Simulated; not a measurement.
# S8Na4As4, a composed functional: a self-consistent calculation at fixed positions

Program: an electronic-structure code (development build), plane waves with its own PAW datasets. The cell is strained, with displaced atoms. It was generated, and needn't be a real material.

## Input

Lengths are in Å, energies in eV and positions fractional. Keys for the starting density, mixing and convergence are left out.

```yaml
crystal:
  lattice:
    - [4.363632, -0.169278, 4.348253]
    - [-0.029024, 11.226839, -0.432676]
    - [-3.714777, -0.14904, 4.142647]
  atoms:
    - { symbol: S, position: [0.591153, 0.131692, 0.240833] }
    - { symbol: S, position: [0.404491, 0.621016, 0.269014] }
    - { symbol: S, position: [0.408955, 0.876018, 0.772364] }
    - { symbol: S, position: [0.601456, 0.382762, 0.728611] }
    - { symbol: Na, position: [0.514061, 0.120917, 0.732121] }
    - { symbol: Na, position: [0.493086, 0.622509, 0.776545] }
    - { symbol: Na, position: [0.48841, 0.870857, 0.277678] }
    - { symbol: Na, position: [0.504756, 0.37781, 0.225651] }
    - { symbol: S, position: [0.027475, 0.157394, 0.618383] }
    - { symbol: S, position: [0.985862, 0.662104, 0.867537] }
    - { symbol: S, position: [0.976078, 0.84089, 0.349483] }
    - { symbol: S, position: [0.019064, 0.340814, 0.14082] }
    - { symbol: As, position: [0.960114, 0.144991, 0.219946] }
    - { symbol: As, position: [0.046432, 0.637655, 0.281867] }
    - { symbol: As, position: [0.03943, 0.859106, 0.784427] }
    - { symbol: As, position: [0.972071, 0.362797, 0.727235] }
kpoints:
  mp_grid: { grid: [3, 2, 3], shift: [0.0, 0.5, 0.5] }
magnetization:
  spin_polarized: false
scf:
  occupations: { method: methfessel_paxton, width: 0.0477 }
  lower_state_search: "off"
hamiltonian:
  pseudopotentials: { kind: paw }
  xc:
    exchange: { pbe: { weight: 1.0, kappa: 1.226, mu: 0.1262 } }
    correlation: lyp
basis:
  ecutwfc: 420
```

## Result

- Free energy: -32231.5516 eV per cell, -2014.4720 eV per atom (its zero depends on the PAW datasets)
- Energy extrapolated to zero smearing: -32231.5516 eV per cell
- Valence electrons: 144
- k-points at the start of the run: 9
- Spin: not polarised

Electrons near each atom are the smooth valence density's integral over a sphere (radii in Å: S 1.32, Na 1.40, As 1.40). The spheres may overlap, only waves up to 11 Å⁻¹ are summed, and the values aren't ionic charges.

| Atom | Electrons |
|---|---|
| S 1 | 5.32 |
| S 2 | 5.35 |
| S 3 | 5.32 |
| S 4 | 5.29 |
| Na 5 | 8.26 |
| Na 6 | 8.26 |
| Na 7 | 8.26 |
| Na 8 | 8.26 |
| S 9 | 5.31 |
| S 10 | 5.33 |
| S 11 | 5.25 |
| S 12 | 5.35 |
| As 13 | 14.12 |
| As 14 | 14.00 |
| As 15 | 13.97 |
| As 16 | 13.91 |

Long-wave Fourier components of the smooth valence density, as the integral over the cell of the density times exp(-iG·r), in electrons:

| h k l | d, Å | Re | Im |
|---|---|---|---|
| 0 1 0 | 11.203 | -1.25 | 0.12 |
| 1 0 0 | 6.145 | 21.9 | -1.53 |
| 0 2 0 | 5.601 | -16.9 | 0.19 |
| 0 0 1 | 5.551 | 0.73 | -0.75 |
| 1 -1 0 | 5.514 | -16.6 | 1.46 |
| 1 1 0 | 5.270 | 15.8 | 0.24 |
| 0 1 -1 | 5.078 | -1.43 | 0.07 |
| 0 1 1 | 4.876 | -2.90 | 0.72 |
| 1 -2 0 | 4.255 | -16.2 | -0.45 |
| 1 0 1 | 4.227 | 0.32 | -0.05 |
| 1 -1 1 | 4.057 | 15.0 | -0.51 |
| 0 2 -1 | 4.047 | 20.2 | -1.02 |
| 1 2 0 | 4.033 | -15.2 | 0.63 |
| 1 0 -1 | 4.020 | 0.88 | 0.36 |

This state isn't known to be the ground state.
